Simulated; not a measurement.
# Fe2K2S4O16Rh, r2SCAN: a self-consistent calculation at fixed positions

Program: an electronic-structure code (development build), plane waves with its own PAW datasets. The cell is a crystal's, with a point defect. It was generated, and needn't be a real material.

## Input

Lengths are in Å, energies in eV and positions fractional. Keys for the starting density, mixing and convergence are left out.

```yaml
crystal:
  lattice:
    - [4.152423, 7.932982, 0.005343]
    - [4.127771, -2.631353, -0.022686]
    - [-3.433489, -2.670471, -7.987082]
  atoms:
    - { symbol: Fe, position: [0.000932, 0.014215, 0.007083] }
    - { symbol: Fe, position: [0.497662, 0.499297, 0.009752] }
    - { symbol: K, position: [0.770966, 0.7475, 0.504183] }
    - { symbol: K, position: [0.258955, 0.262129, 0.51087] }
    - { symbol: S, position: [0.08699, 0.436533, 0.798599] }
    - { symbol: S, position: [0.596501, 0.934814, 0.796168] }
    - { symbol: S, position: [0.417153, 0.054067, 0.209048] }
    - { symbol: S, position: [0.9228, 0.576979, 0.213012] }
    - { symbol: O, position: [0.098113, 0.338594, 0.959406] }
    - { symbol: O, position: [0.581531, 0.811363, 0.928128] }
    - { symbol: O, position: [0.39765, 0.158963, 0.054599] }
    - { symbol: O, position: [0.928353, 0.690644, 0.070995] }
    - { symbol: O, position: [0.969131, 0.266536, 0.635733] }
    - { symbol: O, position: [0.471201, 0.795179, 0.634483] }
    - { symbol: O, position: [0.534411, 0.219861, 0.381124] }
    - { symbol: O, position: [0.024745, 0.716336, 0.371578] }
    - { symbol: O, position: [0.260615, 0.511219, 0.833135] }
    - { symbol: O, position: [0.745356, 0.015705, 0.813184] }
    - { symbol: O, position: [0.484312, 0.772473, 0.177823] }
    - { symbol: O, position: [0.973367, 0.260762, 0.204288] }
    - { symbol: O, position: [0.239446, 0.999308, 0.17947] }
    - { symbol: O, position: [0.740619, 0.503872, 0.176931] }
    - { symbol: O, position: [0.039254, 0.752608, 0.81835] }
    - { symbol: O, position: [0.522892, 0.239545, 0.799916] }
    - { symbol: Rh, position: [0.220757, 0.057692, 0.825494] }
kpoints:
  mp_grid: { grid: [3, 4, 3], shift: [0.0, 0.0, 0.5] }
magnetization:
  spin_polarized: false
scf:
  occupations: { method: fermi_dirac }
  lower_state_search: "off"
hamiltonian:
  pseudopotentials: { kind: paw }
  xc: r2scan
total_charge: 2
basis:
  ecutwfc: 500
```

## Result

- Free energy: -31188.3255 eV per cell, -1247.5330 eV per atom (its zero depends on the PAW datasets)
- Energy extrapolated to zero smearing: -31188.0869 eV per cell
- Valence electrons: 185
- k-points at the start of the run: 19
- Spin: not polarised

Electrons near each atom are the smooth valence density's integral over a sphere (radii in Å: Fe 1.40, K 1.40, S 1.32, O 0.95, Rh 1.40). The spheres may overlap, only waves up to 11 Å⁻¹ are summed, and the values aren't ionic charges.

| Atom | Electrons |
|---|---|
| Fe 1 | 15.63 |
| Fe 2 | 15.72 |
| K 3 | 7.79 |
| K 4 | 7.80 |
| S 5 | 9.51 |
| S 6 | 10.74 |
| S 7 | 9.27 |
| S 8 | 9.80 |
| O 9 | 5.81 |
| O 10 | 5.95 |
| O 11 | 5.99 |
| O 12 | 5.92 |
| O 13 | 5.90 |
| O 14 | 5.99 |
| O 15 | 5.81 |
| O 16 | 6.10 |
| O 17 | 6.02 |
| O 18 | 6.22 |
| O 19 | 5.82 |
| O 20 | 5.68 |
| O 21 | 5.92 |
| O 22 | 5.87 |
| O 23 | 5.78 |
| O 24 | 5.64 |
| Rh 25 | 16.23 |

Long-wave Fourier components of the smooth valence density, as its integral over the cell times exp(-iG·r), in electrons:

| h k l | d, Å | Re | Im |
|---|---|---|---|
| 0 0 1 | 7.993 | 50.4 | 12.9 |
| 1 0 0 | 7.938 | 3.15 | -16.7 |
| 1 0 -1 | 7.639 | -12.8 | -9.52 |
| 0 1 0 | 4.762 | 14.2 | -4.84 |
| 1 0 1 | 4.667 | 12.8 | -9.64 |
| 0 1 -1 | 4.545 | 0.45 | -13.7 |
| 1 0 -2 | 4.485 | -11.5 | 2.20 |
| 2 0 -1 | 4.456 | 5.99 | 8.00 |
| 1 -1 0 | 4.435 | 27.1 | -10.6 |
| 1 1 -1 | 4.117 | 27.9 | -6.87 |
| 0 0 2 | 3.997 | 5.37 | 6.57 |
| 1 -1 -1 | 3.970 | 40.5 | -6.31 |
| 2 0 0 | 3.969 | 34.4 | -4.85 |
| 2 0 -2 | 3.819 | -13.3 | 17.1 |

This state isn't known to be the ground state.
